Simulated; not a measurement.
# Sb4S4Hg6, PBE: a self-consistent calculation at fixed positions

Program: an electronic-structure code (development build), plane waves with its own PAW datasets. The cell is a known structure type with other elements put in, then strained and with its atoms displaced. It was generated, and needn't be a real material.

## Input

Lengths are in Å, energies in eV and positions fractional. Keys for the starting density, mixing and convergence are left out.

```yaml
crystal:
  lattice:
    - [-4.502154, 4.865401, 4.417866]
    - [4.524905, -4.833709, 4.408925]
    - [4.239894, 4.571449, -4.386173]
  atoms:
    - { symbol: Sb, position: [0.096196, 0.079746, 0.124255] }
    - { symbol: Sb, position: [0.495617, 0.949741, 0.406551] }
    - { symbol: Sb, position: [0.4425, 0.497775, 0.005775] }
    - { symbol: Sb, position: [0.037295, 0.420582, 0.514482] }
    - { symbol: S, position: [0.637003, 0.609103, 0.643455] }
    - { symbol: S, position: [0.5024, 0.009565, 0.913251] }
    - { symbol: S, position: [0.950762, 0.526383, 0.983891] }
    - { symbol: S, position: [0.015368, 0.932173, 0.495861] }
    - { symbol: Hg, position: [0.237087, 0.606928, 0.321984] }
    - { symbol: Hg, position: [0.737962, 0.923041, 0.178772] }
    - { symbol: Hg, position: [0.316499, 0.2219, 0.567877] }
    - { symbol: Hg, position: [0.154233, 0.754693, 0.948935] }
    - { symbol: Hg, position: [0.54263, 0.328667, 0.229156] }
    - { symbol: Hg, position: [0.902317, 0.143948, 0.722256] }
kpoints:
  mp_grid: { grid: [3, 3, 3], shift: [0.5, 0.5, 0.0] }
magnetization:
  spin_polarized: false
scf:
  occupations: { method: fermi_dirac, width: 0.0266 }
  lower_state_search: "off"
hamiltonian:
  pseudopotentials: { kind: paw }
  xc: pbe
basis:
  ecutwfc: 420
```

## Result

- Free energy: -112419.2311 eV per cell, -8029.9451 eV per atom (its zero depends on the PAW datasets)
- Energy extrapolated to zero smearing: -112419.2201 eV per cell
- Valence electrons: 204
- k-points at the start of the run: 14
- Spin: not polarised

Electrons near each atom are the smooth valence density's integral over a sphere (radii in Å: Sb 1.40, S 1.32, Hg 1.40). The spheres may overlap, only waves up to 11 Å⁻¹ are summed, and the values aren't ionic charges.

| Atom | Electrons |
|---|---|
| Sb 1 | 13.02 |
| Sb 2 | 13.19 |
| Sb 3 | 13.02 |
| Sb 4 | 12.94 |
| S 5 | 4.98 |
| S 6 | 5.05 |
| S 7 | 5.58 |
| S 8 | 5.27 |
| Hg 9 | 18.76 |
| Hg 10 | 18.60 |
| Hg 11 | 18.67 |
| Hg 12 | 18.90 |
| Hg 13 | 18.56 |
| Hg 14 | 18.55 |

Long-wave Fourier components of the smooth valence density, as its integral over the cell times exp(-iG·r), in electrons:

| h k l | d, Å | Re | Im |
|---|---|---|---|
| 1 -1 0 | 6.607 | 3.08 | 19.0 |
| 1 0 0 | 6.466 | -0.07 | -26.3 |
| 0 1 -1 | 6.419 | -12.4 | 24.1 |
| 0 0 1 | 6.237 | -0.63 | -27.7 |
| 0 1 0 | 6.233 | 8.06 | -12.7 |
| 1 0 -1 | 6.199 | 3.85 | -19.3 |
| 1 -1 1 | 4.712 | 7.18 | -11.1 |
| 1 1 -1 | 4.413 | 10.3 | 11.0 |
| 1 -1 -1 | 4.377 | 6.14 | -11.3 |
| 2 -1 0 | 3.837 | -31.2 | 30.8 |
| 1 -2 1 | 3.826 | -8.77 | -33.2 |
| 1 0 1 | 3.695 | -0.12 | 30.1 |
| 1 -2 0 | 3.692 | 19.6 | 41.7 |
| 2 -1 -1 | 3.686 | -24.8 | 13.8 |

This state isn't known to be the ground state.
